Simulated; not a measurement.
# Cl8Na4Ti2, BLYP: a self-consistent calculation at fixed positions

Program: an electronic-structure code (development build), plane waves with its own PAW datasets. The cell is a slab in vacuum. It was generated, and needn't be a real material.

## Input

Lengths are in Å, energies in eV and positions fractional. Keys for the starting density, mixing and convergence are left out.

```yaml
crystal:
  lattice:
    - [12.235769, 0.0, 0.0]
    - [-0.139571, -6.922212, 0.0]
    - [0.0, 0.0, 19.37055404]
  atoms:
    - { symbol: Cl, position: [0.530434, 0.250166, 0.4450478], spin: 0.0 }
    - { symbol: Cl, position: [0.442002, 0.716429, 0.44714505], spin: 0.0 }
    - { symbol: Cl, position: [0.948683, 0.755107, 0.43881037], spin: 0.0 }
    - { symbol: Cl, position: [0.025049, 0.313164, 0.46916697], spin: 0.0 }
    - { symbol: Cl, position: [0.316465, 0.123406, 0.55254343], spin: 0.0 }
    - { symbol: Cl, position: [0.698066, 0.907115, 0.54138956], spin: 0.0 }
    - { symbol: Cl, position: [0.216291, 0.642307, 0.54422476], spin: 0.0 }
    - { symbol: Cl, position: [0.772832, 0.370124, 0.56046311], spin: 0.0 }
    - { symbol: Na, position: [0.338721, 0.454237, 0.46998094], spin: 0.0 }
    - { symbol: Na, position: [0.657292, 0.591118, 0.4560016], spin: 0.0 }
    - { symbol: Na, position: [0.184523, 0.862131, 0.44938634], spin: 0.0 }
    - { symbol: Na, position: [0.819167, 0.063644, 0.45602504], spin: 0.0 }
    - { symbol: Ti, position: [0.498489, 0.007409, 0.56118963], spin: 1.0 }
    - { symbol: Ti, position: [0.022322, 0.554791, 0.55665446], spin: 1.0 }
kpoints:
  mp_grid: { grid: [2, 3, 1], shift: [0.0, 0.0, 0.0] }
magnetization:
  spin_polarized: true
scf:
  occupations: { method: gaussian, width: 0.1827 }
hamiltonian:
  pseudopotentials: { kind: paw }
  xc: blyp
efield:
  axis: 3
  dipole_correction: true
basis:
  ecutwfc: 420
```

## Result

- Free energy: -19663.7583 eV per cell, -1404.5542 eV per atom (its zero depends on the PAW datasets)
- Energy extrapolated to zero smearing: -19663.7509 eV per cell
- Valence electrons: 116
- k-points at the start of the run: 4
- Spin: collinear
- Total spin moment of the cell: about 4.0 μB

Electrons near each atom are the smooth valence density's integral over a sphere (radii in Å: Cl 1.28, Na 1.40, Ti 1.40). The spheres may overlap, only waves up to 11 Å⁻¹ are summed, and the values aren't ionic charges. The spin moments are the program's own, from other spheres that don't overlap.

| Atom | Electrons | Spin moment, μB |
|---|---|---|
| Cl 1 | 6.18 | -0.01 |
| Cl 2 | 6.25 | 0.00 |
| Cl 3 | 6.18 | 0.00 |
| Cl 4 | 6.21 | 0.01 |
| Cl 5 | 6.23 | 0.01 |
| Cl 6 | 6.23 | 0.00 |
| Cl 7 | 6.28 | 0.00 |
| Cl 8 | 6.15 | -0.01 |
| Na 9 | 8.53 | 0.00 |
| Na 10 | 8.19 | 0.00 |
| Na 11 | 8.22 | 0.00 |
| Na 12 | 8.26 | 0.00 |
| Ti 13 | 10.50 | 1.48 |
| Ti 14 | 10.57 | 1.48 |

Long-wave Fourier components of the smooth valence density, as the integral over the cell of the density times exp(-iG·r), in electrons:

| h k l | d, Å | Re | Im |
|---|---|---|---|
| 0 0 1 | 19.371 | -109 | -0.78 |
| 1 0 0 | 12.233 | -4.83 | -1.40 |
| 1 0 1 | 10.343 | 5.09 | 1.25 |
| 1 0 -1 | 10.343 | 3.77 | 1.84 |
| 0 0 2 | 9.685 | 88.8 | 2.11 |
| 1 0 2 | 7.593 | -4.64 | -1.48 |
| 1 0 -2 | 7.593 | -2.08 | -2.33 |
| 0 1 0 | 6.922 | -3.50 | 7.71 |
| 0 1 1 | 6.519 | 6.49 | -6.07 |
| 0 1 -1 | 6.519 | 0.68 | -8.20 |
| 0 0 3 | 6.457 | -60.7 | -4.26 |
| 2 0 0 | 6.117 | 3.18 | 1.23 |
| 1 -1 0 | 6.077 | -18.1 | -0.13 |
| 1 1 0 | 5.973 | -6.44 | 10.7 |

This state isn't known to be the ground state.
